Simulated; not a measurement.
# VRh3, a composed functional: a self-consistent calculation at fixed positions

Program: an electronic-structure code (development build), plane waves with its own PAW datasets. The cell matches entry 1523066 of the Crystallography Open Database, at 0.979 times its volume per atom.

## Input

Lengths are in Å, energies in eV and positions fractional. Keys for the starting density, mixing and convergence are left out.

```yaml
crystal:
  lattice:
    - [3.757776, 0.0, 0.0]
    - [0.0, 3.757776, 0.0]
    - [0.0, 0.0, 3.757776]
  atoms:
    - { symbol: V, position: [0.0, 0.0, 0.0] }
    - { symbol: Rh, position: [0.0, 0.5, 0.5] }
    - { symbol: Rh, position: [0.5, 0.0, 0.5] }
    - { symbol: Rh, position: [0.5, 0.5, 0.0] }
kpoints:
  mp_grid: { grid: [5, 5, 5], shift: [0.5, 0.5, 0.5] }
magnetization:
  spin_polarized: false
scf:
  occupations: { method: fermi_dirac }
  lower_state_search: "off"
hamiltonian:
  pseudopotentials: { kind: paw }
  xc: { exchange: r2scan, correlation: pbe }
basis:
  ecutwfc: 500
```

## Result

- Free energy: -22162.6380 eV per cell, -5540.6595 eV per atom (its zero depends on the PAW datasets)
- Energy extrapolated to zero smearing: -22162.6060 eV per cell
- Valence electrons: 64
- k-points at the start of the run: 10
- Spin: not polarised

Electrons near each atom are the smooth valence density's integral over a sphere (radii in Å: V 1.40, Rh 1.40). The spheres may overlap, only waves up to 11 Å⁻¹ are summed, and the values aren't ionic charges.

| Atom | Electrons |
|---|---|
| V 1 | 12.40 |
| Rh 2 | 16.60 |
| Rh 3 | 16.60 |
| Rh 4 | 16.60 |

Long-wave Fourier components of the smooth valence density, as its integral over the cell times exp(-iG·r), in electrons:

| h k l | d, Å | Re | Im |
|---|---|---|---|
| 0 0 1 | 3.758 | -2.98 | 0.00 |
| 0 1 0 | 3.758 | -2.98 | 0.00 |
| 1 0 0 | 3.758 | -2.98 | 0.00 |
| 0 1 1 | 2.657 | -2.06 | 0.00 |
| 0 1 -1 | 2.657 | -2.06 | 0.00 |
| 1 0 1 | 2.657 | -2.06 | 0.00 |
| 1 0 -1 | 2.657 | -2.06 | 0.00 |
| 1 1 0 | 2.657 | -2.06 | 0.00 |
| 1 -1 0 | 2.657 | -2.06 | 0.00 |
| 1 1 1 | 2.170 | 28.6 | 0.00 |
| 1 1 -1 | 2.170 | 28.6 | 0.00 |
| 1 -1 1 | 2.170 | 28.6 | 0.00 |
| 1 -1 -1 | 2.170 | 28.6 | 0.00 |
| 0 0 2 | 1.879 | 23.2 | 0.00 |

This state isn't known to be the ground state.
